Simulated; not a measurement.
# Co3Ru3As3, r2SCAN: a self-consistent calculation at fixed positions

Program: an electronic-structure code (development build), plane waves with its own PAW datasets. The cell is a known structure type with other elements put in, at an estimated volume. It was generated, and needn't be a real material.

## Input

Lengths are in Å, energies in eV and positions fractional. Keys for the starting density, mixing and convergence are left out.

```yaml
crystal:
  lattice:
    - [6.3867121, 0.0, 0.0]
    - [-3.19335555, 5.5310563, 0.0]
    - [0.0, 0.0, 3.5425637]
  atoms:
    - { symbol: Co, position: [0.594, 0.0, 0.5] }
    - { symbol: Co, position: [0.406, 0.406, 0.5] }
    - { symbol: Co, position: [0.0, 0.594, 0.5] }
    - { symbol: Ru, position: [0.257, 0.0, 0.0] }
    - { symbol: Ru, position: [0.743, 0.743, 0.0] }
    - { symbol: Ru, position: [0.0, 0.257, 0.0] }
    - { symbol: As, position: [0.0, 0.0, 0.5] }
    - { symbol: As, position: [0.3333, 0.6667, 0.0] }
    - { symbol: As, position: [0.6667, 0.3333, 0.0] }
kpoints:
  mp_grid: { grid: [3, 3, 5], shift: [0.0, 0.0, 0.5] }
magnetization:
  spin_polarized: false
scf:
  occupations: { method: fermi_dirac }
  lower_state_search: "off"
hamiltonian:
  pseudopotentials: { kind: paw }
  xc: r2scan
basis:
  ecutwfc: 500
```

## Result

- Free energy: -47659.0608 eV per cell, -5295.4512 eV per atom (its zero depends on the PAW datasets)
- Energy extrapolated to zero smearing: -47658.8610 eV per cell
- Valence electrons: 144
- k-points at the start of the run: 12
- Spin: not polarised

Electrons near each atom are the smooth valence density's integral over a sphere (radii in Å: Co 1.39, Ru 1.40, As 1.40). The spheres may overlap, only waves up to 11 Å⁻¹ are summed, and the values aren't ionic charges.

| Atom | Electrons |
|---|---|
| Co 1 | 16.55 |
| Co 2 | 16.55 |
| Co 3 | 16.55 |
| Ru 4 | 15.42 |
| Ru 5 | 15.42 |
| Ru 6 | 15.42 |
| As 7 | 15.00 |
| As 8 | 14.58 |
| As 9 | 14.58 |

Long-wave Fourier components of the smooth valence density, as its integral over the cell times exp(-iG·r), in electrons:

| h k l | d, Å | Re | Im |
|---|---|---|---|
| 1 0 0 | 5.531 | 2.24 | 0.00 |
| 0 1 0 | 5.531 | 2.24 | 0.00 |
| 1 -1 0 | 5.531 | 2.23 | 0.00 |
| 0 0 1 | 3.543 | 3.37 | 0.00 |
| 1 1 0 | 3.193 | 3.48 | 5.18 |
| 2 -1 0 | 3.193 | 3.48 | -5.18 |
| 1 -2 0 | 3.193 | 3.48 | 5.18 |
| 0 1 1 | 2.983 | -2.92 | 0.00 |
| 0 1 -1 | 2.983 | -2.92 | 0.00 |
| 1 0 1 | 2.983 | -2.92 | 0.00 |
| 1 0 -1 | 2.983 | -2.92 | 0.00 |
| 1 -1 1 | 2.983 | -2.93 | 0.00 |
| 1 -1 -1 | 2.983 | -2.93 | 0.00 |
| 2 0 0 | 2.765 | 12.3 | 0.00 |

This state isn't known to be the ground state.
